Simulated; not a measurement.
# Ag2La2Sb4, a composed functional: a self-consistent calculation at fixed positions

Program: an electronic-structure code (development build), plane waves with its own PAW datasets. The cell matches entry 1509437 of the Crystallography Open Database, at 1.020 times its volume per atom.

## Input

Lengths are in Å, energies in eV and positions fractional. Keys for the starting density, mixing and convergence are left out.

```yaml
crystal:
  lattice:
    - [4.387504, 0.0, 0.0]
    - [0.0, 4.387504, 0.0]
    - [0.0, 0.0, 10.857538]
  atoms:
    - { symbol: Ag, position: [0.75, 0.25, 0.0] }
    - { symbol: Ag, position: [0.25, 0.75, 0.0] }
    - { symbol: La, position: [0.25, 0.25, 0.7651] }
    - { symbol: La, position: [0.75, 0.75, 0.2349] }
    - { symbol: Sb, position: [0.25, 0.25, 0.322] }
    - { symbol: Sb, position: [0.75, 0.75, 0.678] }
    - { symbol: Sb, position: [0.75, 0.25, 0.5] }
    - { symbol: Sb, position: [0.25, 0.75, 0.5] }
kpoints:
  mp_grid: { grid: [4, 4, 2], shift: [0.5, 0.5, 0.0] }
magnetization:
  spin_polarized: false
scf:
  occupations: { method: gaussian, width: 0.0953 }
  lower_state_search: "off"
hamiltonian:
  pseudopotentials: { kind: paw }
  xc:
    exchange: { pbe: { weight: 1.0, kappa: 0.632, mu: 0.1773 } }
    correlation: pbe
basis:
  ecutwfc: 420
```

## Result

- Free energy: -53294.0161 eV per cell, -6661.7520 eV per atom (its zero depends on the PAW datasets)
- Energy extrapolated to zero smearing: -53293.9864 eV per cell
- Valence electrons: 120
- k-points at the start of the run: 6
- Spin: not polarised

Electrons near each atom are the smooth valence density's integral over a sphere (radii in Å: Ag 1.40, La 1.40, Sb 1.40). The spheres may overlap, only waves up to 11 Å⁻¹ are summed, and the values aren't ionic charges.

| Atom | Electrons |
|---|---|
| Ag 1 | 17.94 |
| Ag 2 | 17.94 |
| La 3 | 8.22 |
| La 4 | 8.22 |
| Sb 5 | 13.28 |
| Sb 6 | 13.28 |
| Sb 7 | 13.22 |
| Sb 8 | 13.22 |

Long-wave Fourier components of the smooth valence density, as its integral over the cell times exp(-iG·r), in electrons:

| h k l | d, Å | Re | Im |
|---|---|---|---|
| 0 0 1 | 10.857 | -2.37 | 0.00 |
| 0 0 2 | 5.429 | 27.4 | 0.00 |
| 0 1 1 | 4.068 | -7.78 | 0.00 |
| 0 1 -1 | 4.068 | 7.78 | 0.00 |
| 1 0 1 | 4.068 | -7.78 | 0.00 |
| 1 0 -1 | 4.068 | 7.78 | 0.00 |
| 0 0 3 | 3.619 | 25.3 | 0.00 |
| 0 1 2 | 3.412 | 17.1 | 0.00 |
| 0 1 -2 | 3.412 | -17.1 | 0.00 |
| 1 0 2 | 3.412 | 17.1 | 0.00 |
| 1 0 -2 | 3.412 | -17.1 | 0.00 |
| 1 1 0 | 3.102 | 17.5 | 0.00 |
| 1 -1 0 | 3.102 | -17.5 | 0.00 |
| 1 1 1 | 2.983 | 14.4 | 0.00 |

This state isn't known to be the ground state.
